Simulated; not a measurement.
# Sb2La2Zn2Te6, a composed functional: a self-consistent calculation at fixed positions

Program: an electronic-structure code (development build), plane waves with its own PAW datasets. The cell is a known structure type with other elements put in, then strained and with its atoms displaced. It was generated, and needn't be a real material.

## Input

Lengths are in Å, energies in eV and positions fractional. Keys for the starting density, mixing and convergence are left out.

```yaml
crystal:
  lattice:
    - [4.356128, -0.049998, -0.104491]
    - [2.269655, -7.717664, -0.238484]
    - [0.278375, -0.270845, -12.071249]
  atoms:
    - { symbol: Sb, position: [0.886998, 0.491894, 0.754661] }
    - { symbol: Sb, position: [0.30962, 0.480664, 0.245619] }
    - { symbol: La, position: [0.982524, 0.982328, 0.010508] }
    - { symbol: La, position: [0.970398, 0.010007, 0.508076] }
    - { symbol: Zn, position: [0.453564, 0.113771, 0.785727] }
    - { symbol: Zn, position: [0.532425, 0.902058, 0.24836] }
    - { symbol: Te, position: [0.446216, 0.256144, 0.971614] }
    - { symbol: Te, position: [0.51765, 0.800259, 0.445205] }
    - { symbol: Te, position: [0.640869, 0.716909, 0.057914] }
    - { symbol: Te, position: [0.376922, 0.256826, 0.578193] }
    - { symbol: Te, position: [0.069775, 0.884215, 0.758148] }
    - { symbol: Te, position: [0.920912, 0.092994, 0.26603] }
kpoints:
  mp_grid: { grid: [4, 3, 2], shift: [0.0, 0.5, 0.0] }
magnetization:
  spin_polarized: false
scf:
  occupations: { method: fermi_dirac }
  lower_state_search: "off"
hamiltonian:
  pseudopotentials: { kind: paw }
  xc:
    exchange: { pbe: { weight: 1.0, kappa: 0.617, mu: 0.1081 } }
    correlation: lyp
basis:
  ecutwfc: 420
```

## Result

- Free energy: -72775.7093 eV per cell, -6064.6424 eV per atom (its zero depends on the PAW datasets)
- Energy extrapolated to zero smearing: -72775.5415 eV per cell
- Valence electrons: 172
- k-points at the start of the run: 14
- Spin: not polarised

Electrons near each atom are the smooth valence density's integral over a sphere (radii in Å: Sb 1.40, La 1.40, Zn 1.40, Te 1.40). The spheres may overlap, only waves up to 11 Å⁻¹ are summed, and the values aren't ionic charges.

| Atom | Electrons |
|---|---|
| Sb 1 | 12.77 |
| Sb 2 | 12.77 |
| La 3 | 8.35 |
| La 4 | 8.48 |
| Zn 5 | 11.21 |
| Zn 6 | 11.35 |
| Te 7 | 14.24 |
| Te 8 | 14.41 |
| Te 9 | 14.15 |
| Te 10 | 14.18 |
| Te 11 | 14.14 |
| Te 12 | 14.25 |

Long-wave Fourier components of the smooth valence density, as its integral over the cell times exp(-iG·r), in electrons:

| h k l | d, Å | Re | Im |
|---|---|---|---|
| 0 0 1 | 12.051 | 4.22 | -1.07 |
| 0 1 0 | 7.685 | 32.1 | -2.11 |
| 0 1 1 | 6.619 | 7.61 | -3.17 |
| 0 1 -1 | 6.349 | -20.1 | 2.90 |
| 0 0 2 | 6.026 | -15.3 | -0.29 |
| 0 1 2 | 4.851 | 0.66 | 9.80 |
| 0 1 -2 | 4.640 | 4.34 | -8.40 |
| 1 1 0 | 4.211 | -11.3 | 7.83 |
| 1 0 0 | 4.163 | -20.1 | -3.18 |
| 1 1 1 | 4.048 | -8.81 | -4.04 |
| 0 0 3 | 4.017 | 1.72 | -1.43 |
| 1 0 1 | 3.974 | 4.31 | 21.9 |
| 1 1 -1 | 3.906 | 5.15 | 17.1 |
| 1 0 -1 | 3.897 | -7.96 | -4.68 |

This state isn't known to be the ground state.
